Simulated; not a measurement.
# Tb2O4, PBE +U: a self-consistent calculation at fixed positions

Program: an electronic-structure code (development build), plane waves with its own PAW datasets. The cell is a known structure type with other elements put in, at an estimated volume. It was generated, and needn't be a real material.

## Input

Lengths are in Å, energies in eV and positions fractional. Keys for the starting density, mixing and convergence are left out.

```yaml
crystal:
  lattice:
    - [2.5468368, 2.5468368, 0.0]
    - [-2.5468368, 2.5468368, 0.0]
    - [0.0, 0.0, 5.0936736]
  atoms:
    - { symbol: Tb, position: [0.0, 0.0, 0.0], spin: 7.0 }
    - { symbol: Tb, position: [0.5, 0.5, 0.5], spin: -7.0 }
    - { symbol: O, position: [0.5, 0.0, 0.25] }
    - { symbol: O, position: [0.0, 0.5, 0.75] }
    - { symbol: O, position: [0.5, 0.0, 0.75] }
    - { symbol: O, position: [0.0, 0.5, 0.25] }
kpoints:
  mp_grid: { grid: [5, 5, 4], shift: [0.0, 0.0, 0.0] }
magnetization:
  spin_polarized: true
scf:
  occupations: { method: gaussian, width: 0.0116 }
hamiltonian:
  pseudopotentials: { kind: paw }
  xc: pbe
  hubbard:
    projectors: all-electron-ortho-atomic
    sites: [{ species: Tb, l: f, u_eff: 3.3 }]
basis:
  ecutwfc: 420
```

## Result

- Free energy: -22162.7070 eV per cell, -3693.7845 eV per atom (its zero depends on the PAW datasets)
- Energy extrapolated to zero smearing: -22162.7070 eV per cell
- Valence electrons: 62
- k-points at the start of the run: 18
- Spin: collinear
- Total spin moment of the cell: about 0.0 μB

Electrons near each atom are the smooth valence density's integral over a sphere (radii in Å: Tb 1.40, O 0.95). The spheres may overlap, only waves up to 11 Å⁻¹ are summed, and the values aren't ionic charges. The spin moments are the program's own, from other spheres that don't overlap.

| Atom | Electrons | Spin moment, μB |
|---|---|---|
| Tb 1 | 17.13 | 6.38 |
| Tb 2 | 17.13 | -6.38 |
| O 3 | 5.79 | 0.00 |
| O 4 | 5.79 | 0.00 |
| O 5 | 5.79 | 0.00 |
| O 6 | 5.79 | 0.00 |

Long-wave Fourier components of the smooth valence density, as its integral over the cell times exp(-iG·r), in electrons:

| h k l | d, Å | Re | Im |
|---|---|---|---|
| 0 1 1 | 2.941 | 22.5 | 0.00 |
| 0 1 -1 | 2.941 | 22.5 | 0.00 |
| 1 0 1 | 2.941 | 22.5 | 0.00 |
| 1 0 -1 | 2.941 | 22.5 | 0.00 |
| 0 0 2 | 2.547 | 3.60 | 0.00 |
| 1 1 0 | 2.547 | 3.60 | 0.00 |
| 1 -1 0 | 2.547 | 3.60 | 0.00 |
| 0 2 0 | 1.801 | 23.1 | 0.00 |
| 1 1 2 | 1.801 | 23.1 | 0.00 |
| 1 1 -2 | 1.801 | 23.1 | 0.00 |
| 1 -1 2 | 1.801 | 23.1 | 0.00 |
| 1 -1 -2 | 1.801 | 23.1 | 0.00 |
| 2 0 0 | 1.801 | 23.1 | 0.00 |
| 0 1 3 | 1.536 | 9.39 | 0.00 |

This state isn't known to be the ground state. An open f shell has many self-consistent states, and a run often ends in a higher one.
